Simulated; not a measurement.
# Tl8Pd24, a composed functional +U: a self-consistent calculation at fixed positions

Program: an electronic-structure code (development build), plane waves with its own PAW datasets. The cell is strained, with displaced atoms. It was generated, and needn't be a real material.

## Input

Lengths are in Å, energies in eV and positions fractional. Keys for the starting density, mixing and convergence are left out.

```yaml
crystal:
  lattice:
    - [0.116765, 3.932693, 7.331921]
    - [6.118713, -1.904186, 3.728445]
    - [4.318389, 8.15832, -0.097426]
  atoms:
    - { symbol: Tl, position: [0.993714, 0.010441, 0.99991] }
    - { symbol: Tl, position: [0.50027, 0.004791, 0.485015] }
    - { symbol: Tl, position: [0.255723, 0.497922, 0.753493] }
    - { symbol: Tl, position: [0.753725, 0.501606, 0.247373] }
    - { symbol: Tl, position: [0.366729, 0.258002, 0.111175] }
    - { symbol: Tl, position: [0.878556, 0.254497, 0.634131] }
    - { symbol: Tl, position: [0.124105, 0.754862, 0.380611] }
    - { symbol: Tl, position: [0.622995, 0.739836, 0.868992] }
    - { symbol: Pd, position: [0.534754, 0.43553, 0.843903] }
    - { symbol: Pd, position: [0.035613, 0.440888, 0.333114] }
    - { symbol: Pd, position: [0.776355, 0.930383, 0.604962] }
    - { symbol: Pd, position: [0.280669, 0.937753, 0.089425] }
    - { symbol: Pd, position: [0.658798, 0.167637, 0.210116] }
    - { symbol: Pd, position: [0.165896, 0.180453, 0.731402] }
    - { symbol: Pd, position: [0.915807, 0.694635, 0.965323] }
    - { symbol: Pd, position: [0.39876, 0.692854, 0.461829] }
    - { symbol: Pd, position: [0.603921, 0.298818, 0.51842] }
    - { symbol: Pd, position: [0.076776, 0.321975, 0.035887] }
    - { symbol: Pd, position: [0.842891, 0.805159, 0.275038] }
    - { symbol: Pd, position: [0.345232, 0.799887, 0.792506] }
    - { symbol: Pd, position: [0.713881, 0.072347, 0.904104] }
    - { symbol: Pd, position: [0.219931, 0.06294, 0.401105] }
    - { symbol: Pd, position: [0.970115, 0.554334, 0.656422] }
    - { symbol: Pd, position: [0.479213, 0.551999, 0.153799] }
    - { symbol: Pd, position: [0.449904, 0.127298, 0.805369] }
    - { symbol: Pd, position: [0.937609, 0.132922, 0.311851] }
    - { symbol: Pd, position: [0.200294, 0.619494, 0.054273] }
    - { symbol: Pd, position: [0.674092, 0.619843, 0.572493] }
    - { symbol: Pd, position: [0.293828, 0.369763, 0.44799] }
    - { symbol: Pd, position: [0.812827, 0.37894, 0.93588] }
    - { symbol: Pd, position: [0.052886, 0.889901, 0.676098] }
    - { symbol: Pd, position: [0.555748, 0.890442, 0.19155] }
kpoints:
  mp_grid: { grid: [3, 3, 2], shift: [0.0, 0.0, 0.5] }
magnetization:
  spin_polarized: false
scf:
  occupations: { method: fermi_dirac, width: 0.0335 }
  lower_state_search: "off"
hamiltonian:
  pseudopotentials: { kind: paw }
  xc: { exchange: r2scan, correlation: pbe }
  hubbard:
    projectors: all-electron-ortho-atomic
    sites: [{ species: Pd, l: d, u_eff: 2.87 }]
basis:
  ecutwfc: 500
```

## Result

- Free energy: -259293.2737 eV per cell, -8102.9148 eV per atom (its zero depends on the PAW datasets)
- Energy extrapolated to zero smearing: -259293.2530 eV per cell
- Valence electrons: 536
- k-points at the start of the run: 9
- Spin: not polarised

Electrons near each atom are the smooth valence density's integral over a sphere (radii in Å: Tl 1.40, Pd 1.40). The spheres may overlap, only waves up to 11 Å⁻¹ are summed, and the values aren't ionic charges.

| Atom | Electrons |
|---|---|
| Tl 1 | 11.55 |
| Tl 2 | 11.52 |
| Tl 3 | 11.49 |
| Tl 4 | 11.54 |
| Tl 5 | 11.55 |
| Tl 6 | 11.52 |
| Tl 7 | 11.51 |
| Tl 8 | 11.55 |
| Pd 9 | 17.69 |
| Pd 10 | 17.55 |
| Pd 11 | 17.55 |
| Pd 12 | 17.51 |
| Pd 13 | 17.60 |
| Pd 14 | 17.56 |
| Pd 15 | 17.50 |
| Pd 16 | 17.53 |
| Pd 17 | 17.51 |
| Pd 18 | 17.63 |
| Pd 19 | 17.53 |
| Pd 20 | 17.58 |
| Pd 21 | 17.60 |
| Pd 22 | 17.60 |
| Pd 23 | 17.57 |
| Pd 24 | 17.51 |
| Pd 25 | 17.57 |
| Pd 26 | 17.53 |
| Pd 27 | 17.60 |
| Pd 28 | 17.51 |
| Pd 29 | 17.52 |
| Pd 30 | 17.61 |
| Pd 31 | 17.55 |
| Pd 32 | 17.58 |

Eigenvalues of the Hubbard occupation matrices (for one spin):

- Pd 9 4d: 0.94 0.95 0.96 0.96 0.97
- Pd 10 4d: 0.94 0.95 0.96 0.96 0.97
- Pd 11 4d: 0.94 0.95 0.96 0.96 0.97
- Pd 12 4d: 0.94 0.95 0.96 0.96 0.97
- Pd 13 4d: 0.94 0.95 0.96 0.96 0.97
- Pd 14 4d: 0.94 0.95 0.96 0.96 0.97
- Pd 15 4d: 0.94 0.95 0.96 0.96 0.97
- Pd 16 4d: 0.94 0.95 0.96 0.97 0.97
- Pd 17 4d: 0.94 0.95 0.96 0.97 0.97
- Pd 18 4d: 0.94 0.95 0.96 0.96 0.97
- Pd 19 4d: 0.94 0.95 0.96 0.96 0.97
- Pd 20 4d: 0.94 0.95 0.96 0.96 0.97
- Pd 21 4d: 0.94 0.95 0.96 0.96 0.97
- Pd 22 4d: 0.94 0.95 0.96 0.96 0.97
- Pd 23 4d: 0.94 0.95 0.96 0.96 0.97
- Pd 24 4d: 0.94 0.95 0.96 0.96 0.97
- Pd 25 4d: 0.94 0.95 0.95 0.96 0.98
- Pd 26 4d: 0.94 0.95 0.96 0.96 0.98
- Pd 27 4d: 0.94 0.95 0.95 0.96 0.98
- Pd 28 4d: 0.94 0.95 0.96 0.96 0.98
- Pd 29 4d: 0.95 0.95 0.95 0.96 0.98
- Pd 30 4d: 0.94 0.95 0.95 0.96 0.98
- Pd 31 4d: 0.94 0.95 0.96 0.96 0.98
- Pd 32 4d: 0.95 0.95 0.95 0.96 0.98

Long-wave Fourier components of the smooth valence density, as its integral over the cell times exp(-iG·r), in electrons:

| h k l | d, Å | Re | Im |
|---|---|---|---|
| 0 0 1 | 8.398 | 5.37 | 1.76 |
| 1 0 0 | 7.223 | -0.16 | 1.06 |
| 0 1 0 | 6.989 | 0.16 | -4.74 |
| 1 0 1 | 6.988 | -2.92 | -0.47 |
| 1 1 0 | 6.001 | -0.82 | -0.29 |
| 1 1 1 | 5.928 | 2.04 | 5.20 |
| 0 1 1 | 5.420 | -3.95 | -4.36 |
| 0 1 -1 | 5.325 | -3.52 | 1.55 |
| 1 0 -1 | 4.651 | 1.29 | 3.37 |
| 1 0 2 | 4.466 | 6.49 | -12.0 |
| 1 -1 0 | 4.406 | -5.63 | 4.06 |
| 1 -1 1 | 4.326 | -0.63 | 6.88 |
| 1 1 -1 | 4.247 | 4.91 | -3.42 |
| 0 0 2 | 4.199 | -2.54 | 2.62 |

This state isn't known to be the ground state.
